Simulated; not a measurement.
# BeSe2, B3LYP: a self-consistent calculation at fixed positions

Program: an electronic-structure code (development build), plane waves with its own PAW datasets. The system is an isolated atom, molecule or cluster in a periodic box.

## Input

Lengths are in Å, energies in eV and positions fractional. Keys for the starting density, mixing and convergence are left out.

```yaml
crystal:
  lattice:
    - [9.312035, 0.0, 0.0]
    - [0.0, 8.630135, 0.0]
    - [0.0, 0.0, 9.137979]
  atoms:
    - { symbol: Be, position: [0.519241021, 0.409171464, 0.586818427] }
    - { symbol: Se, position: [0.379208707, 0.590828536, 0.613568289] }
    - { symbol: Se, position: [0.620791293, 0.421654341, 0.386431711] }
kpoints:
  mp_grid: { grid: [1, 1, 1], shift: [0, 0, 0] }
magnetization:
  spin_polarized: false
scf:
  occupations: { method: fermi_dirac }
hamiltonian:
  pseudopotentials: { kind: paw }
  xc: b3lyp
basis:
  ecutwfc: 420
```

## Result

- Free energy: -11049.8168 eV per cell, -3683.2723 eV per atom (its zero depends on the PAW datasets)
- Valence electrons: 34
- k-points at the start of the run: 1
- Spin: not polarised

Electrons near each atom are the smooth valence density's integral over a sphere (radii in Å: Be 1.31, Se 1.40). The spheres may overlap, only waves up to 11 Å⁻¹ are summed, and the values aren't ionic charges.

| Atom | Electrons |
|---|---|
| Be 1 | 1.92 |
| Se 2 | 14.76 |
| Se 3 | 14.76 |

Long-wave Fourier components of the smooth valence density, as its integral over the cell times exp(-iG·r), in electrons:

| h k l | d, Å | Re | Im |
|---|---|---|---|
| 1 0 0 | 9.312 | -23.8 | 0.16 |
| 0 0 1 | 9.138 | -24.5 | 0.72 |
| 0 1 0 | 8.630 | -27.5 | 0.30 |
| 1 0 1 | 6.522 | 30.1 | -0.75 |
| 1 0 -1 | 6.522 | 4.16 | 0.50 |
| 1 1 0 | 6.330 | 29.3 | -0.60 |
| 1 -1 0 | 6.330 | 9.22 | -0.47 |
| 0 1 1 | 6.274 | 10.6 | -0.34 |
| 0 1 -1 | 6.274 | 29.3 | 0.02 |
| 1 1 1 | 5.203 | -25.4 | 1.06 |
| 1 1 -1 | 5.203 | -17.1 | -0.32 |
| 1 -1 1 | 5.203 | -23.8 | 0.19 |
| 1 -1 -1 | 5.203 | 10.6 | 0.58 |
| 2 0 0 | 4.656 | 2.48 | -0.23 |

This state isn't known to be the ground state.
